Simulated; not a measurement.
# AlCd, r2SCAN: a self-consistent calculation at fixed positions

Program: an electronic-structure code (development build), plane waves with its own PAW datasets. The cell is a known structure type with other elements put in, at an estimated volume. It was generated, and needn't be a real material.

## Input

Lengths are in Å, energies in eV and positions fractional. Keys for the starting density, mixing and convergence are left out.

```yaml
crystal:
  lattice:
    - [0.0, 2.645668, 2.645668]
    - [2.645668, 0.0, 2.645668]
    - [2.645668, 2.645668, 0.0]
  atoms:
    - { symbol: Al, position: [0.5, 0.5, 0.5] }
    - { symbol: Cd, position: [0.0, 0.0, 0.0] }
kpoints:
  mp_grid: { grid: [6, 6, 6], shift: [0.0, 0.0, 0.0] }
magnetization:
  spin_polarized: false
scf:
  occupations: { method: fermi_dirac }
  lower_state_search: "off"
hamiltonian:
  pseudopotentials: { kind: paw }
  xc: r2scan
basis:
  ecutwfc: 500
```

## Result

- Free energy: -8807.4961 eV per cell, -4403.7480 eV per atom (its zero depends on the PAW datasets)
- Energy extrapolated to zero smearing: -8807.4896 eV per cell
- Valence electrons: 23
- k-points at the start of the run: 16
- Spin: not polarised

Electrons near each atom are the smooth valence density's integral over a sphere (radii in Å: Al 1.40, Cd 1.40). The spheres may overlap, only waves up to 11 Å⁻¹ are summed, and the values aren't ionic charges.

| Atom | Electrons |
|---|---|
| Al 1 | 2.14 |
| Cd 2 | 19.06 |

Long-wave Fourier components of the smooth valence density, as its integral over the cell times exp(-iG·r), in electrons:

| h k l | d, Å | Re | Im |
|---|---|---|---|
| 0 0 1 | 3.055 | 13.1 | 0.00 |
| 0 1 0 | 3.055 | 13.1 | 0.00 |
| 1 0 0 | 3.055 | 13.1 | 0.00 |
| 1 1 1 | 3.055 | 13.1 | 0.00 |
| 0 1 1 | 2.646 | 12.4 | 0.00 |
| 1 0 1 | 2.646 | 12.4 | 0.00 |
| 1 1 0 | 2.646 | 12.4 | 0.00 |
| 0 1 -1 | 1.871 | 8.26 | 0.00 |
| 1 0 -1 | 1.871 | 8.26 | 0.00 |
| 1 1 2 | 1.871 | 8.26 | 0.00 |
| 1 2 1 | 1.871 | 8.26 | 0.00 |
| 1 -1 0 | 1.871 | 8.26 | 0.00 |
| 2 1 1 | 1.871 | 8.26 | 0.00 |
| 0 1 2 | 1.595 | 6.69 | 0.00 |

This state isn't known to be the ground state.
